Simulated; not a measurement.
# F6CrHg, PBE with spin-orbit coupling: a self-consistent calculation at fixed positions

Program: an electronic-structure code (development build), plane waves with its own PAW datasets. The cell is strained, with displaced atoms. It was generated, and needn't be a real material.

## Input

Lengths are in Å, energies in eV and positions fractional. Keys for the starting density, mixing and convergence are left out.

```yaml
crystal:
  lattice:
    - [5.222051, 0.013374, 0.005998]
    - [-2.599443, 4.448517, 0.003544]
    - [-0.00216, -2.963127, 4.718]
  atoms:
    - { symbol: F, position: [0.231514, 0.856805, 0.782462] }
    - { symbol: F, position: [0.939857, 0.16992, 0.788235] }
    - { symbol: F, position: [0.619145, 0.550142, 0.774165] }
    - { symbol: F, position: [0.744175, 0.146572, 0.216442] }
    - { symbol: F, position: [0.064334, 0.825916, 0.211856] }
    - { symbol: F, position: [0.383537, 0.469188, 0.2277] }
    - { symbol: Cr, position: [0.994467, 0.987538, 0.99975], spin: 3, spin_axis: [0.65561, 0.55668, 0.51018] }
    - { symbol: Hg, position: [0.503459, 0.003735, 0.497541] }
kpoints:
  mp_grid: { grid: [4, 5, 4], shift: [0.5, 0.5, 0.5] }
magnetization:
  noncollinear: true
  spin_orbit: true
scf:
  occupations: { method: fermi_dirac }
hamiltonian:
  pseudopotentials: { kind: paw_fr }
  xc: pbe
basis:
  ecutwfc: 420
```

## Result

- Free energy: -22081.4303 eV per cell, -2760.1788 eV per atom (its zero depends on the PAW datasets)
- Energy extrapolated to zero smearing: -22081.3524 eV per cell
- Valence electrons: 76
- k-points at the start of the run: 80
- Spin: spinor wavefunctions
- Total spin moment of the cell: about (0.8, -1.2, 1.4) μB

Electrons near each atom are the smooth valence density's integral over a sphere (radii in Å: F 0.96, Cr 1.40, Hg 1.40). The spheres may overlap, only waves up to 11 Å⁻¹ are summed, and the values aren't ionic charges. The spin moments are the program's own, under a smooth weight round each atom that overlaps its neighbours', so an atom can show some of a neighbour's spin and they needn't add up to the total.

| Atom | Electrons | Spin moment (x, y, z), μB |
|---|---|---|
| F 1 | 6.67 | 0.05, -0.07, 0.09 |
| F 2 | 6.66 | 0.04, -0.05, 0.07 |
| F 3 | 6.68 | 0.06, -0.07, 0.09 |
| F 4 | 6.66 | 0.03, -0.04, 0.04 |
| F 5 | 6.68 | 0.05, -0.07, 0.09 |
| F 6 | 6.67 | 0.03, -0.04, 0.05 |
| Cr 7 | 14.21 | 0.80, -1.09, 1.32 |
| Hg 8 | 18.43 | -0.01, 0.02, -0.02 |

Long-wave Fourier components of the smooth valence density, as its integral over the cell times exp(-iG·r), in electrons:

| h k l | d, Å | Re | Im |
|---|---|---|---|
| 0 0 1 | 4.722 | 2.76 | -0.25 |
| 1 0 0 | 4.307 | -1.75 | 0.69 |
| 1 -1 0 | 4.284 | -1.82 | -0.75 |
| 0 1 -1 | 4.246 | -1.27 | 1.04 |
| 1 0 -1 | 3.802 | 27.0 | -1.20 |
| 1 -1 1 | 3.796 | 26.2 | 0.97 |
| 0 1 0 | 3.776 | 26.1 | 1.15 |
| 1 0 1 | 2.792 | 21.0 | 1.22 |
| 1 -1 -1 | 2.781 | 19.0 | -1.71 |
| 0 1 -2 | 2.768 | 19.5 | -0.55 |
| 2 -1 0 | 2.611 | 6.42 | -1.44 |
| 1 1 -1 | 2.587 | 3.37 | 0.49 |
| 1 -2 1 | 2.576 | 4.10 | -1.04 |
| 1 -1 2 | 2.397 | -5.18 | 0.07 |

This state isn't known to be the ground state.
